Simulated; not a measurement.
# SH2, PBE: a self-consistent calculation at fixed positions

Program: an electronic-structure code (development build), plane waves with its own PAW datasets. The system is an isolated atom, molecule or cluster in a periodic box.

## Input

Lengths are in Å, energies in eV and positions fractional. Keys for the starting density, mixing and convergence are left out.

```yaml
crystal:
  lattice:
    - [8.548526, 0.0, 0.0]
    - [0.0, 9.163156, 0.0]
    - [0.0, 0.0, 9.706227]
  atoms:
    - { symbol: S, position: [0.512208646, 0.430673276, 0.538778862] }
    - { symbol: H, position: [0.538361753, 0.569326724, 0.593423224] }
    - { symbol: H, position: [0.461638247, 0.487179264, 0.406576776] }
kpoints:
  mp_grid: { grid: [1, 1, 1], shift: [0.0, 0.0, 0.0] }
magnetization:
  spin_polarized: false
scf:
  occupations: { method: fermi_dirac }
  lower_state_search: "off"
hamiltonian:
  pseudopotentials: { kind: paw }
  xc: pbe
basis:
  ecutwfc: 420
```

## Result

- Free energy: -933.9657 eV per cell, -311.3219 eV per atom (its zero depends on the PAW datasets)
- Energy extrapolated to zero smearing: -933.9657 eV per cell
- Valence electrons: 8
- k-points at the start of the run: 1
- Spin: not polarised

Electrons near each atom are the smooth valence density's integral over a sphere (radii in Å: S 1.32, H 0.66). The spheres may overlap, only waves up to 11 Å⁻¹ are summed, and the values aren't ionic charges.

| Atom | Electrons |
|---|---|
| S 1 | 5.47 |
| H 2 | 0.71 |
| H 3 | 0.66 |

Long-wave Fourier components of the smooth valence density, as its integral over the cell times exp(-iG·r), in electrons:

| h k l | d, Å | Re | Im |
|---|---|---|---|
| 0 0 1 | 9.706 | -7.00 | 1.38 |
| 0 1 0 | 9.163 | -6.77 | -2.09 |
| 1 0 0 | 8.549 | -7.12 | 0.42 |
| 0 1 1 | 6.663 | 6.24 | 0.80 |
| 0 1 -1 | 6.663 | 5.60 | 2.99 |
| 1 0 1 | 6.415 | 6.00 | -1.61 |
| 1 0 -1 | 6.415 | 6.46 | 0.83 |
| 1 1 0 | 6.251 | 6.11 | 1.51 |
| 1 -1 0 | 6.251 | 5.96 | -2.17 |
| 1 1 1 | 5.255 | -5.43 | -0.40 |
| 1 1 -1 | 5.255 | -5.30 | -2.32 |
| 1 -1 1 | 5.255 | -4.71 | 2.96 |
| 1 -1 -1 | 5.255 | -5.68 | 0.98 |
| 0 0 2 | 4.853 | 4.61 | -2.10 |

This state isn't known to be the ground state.
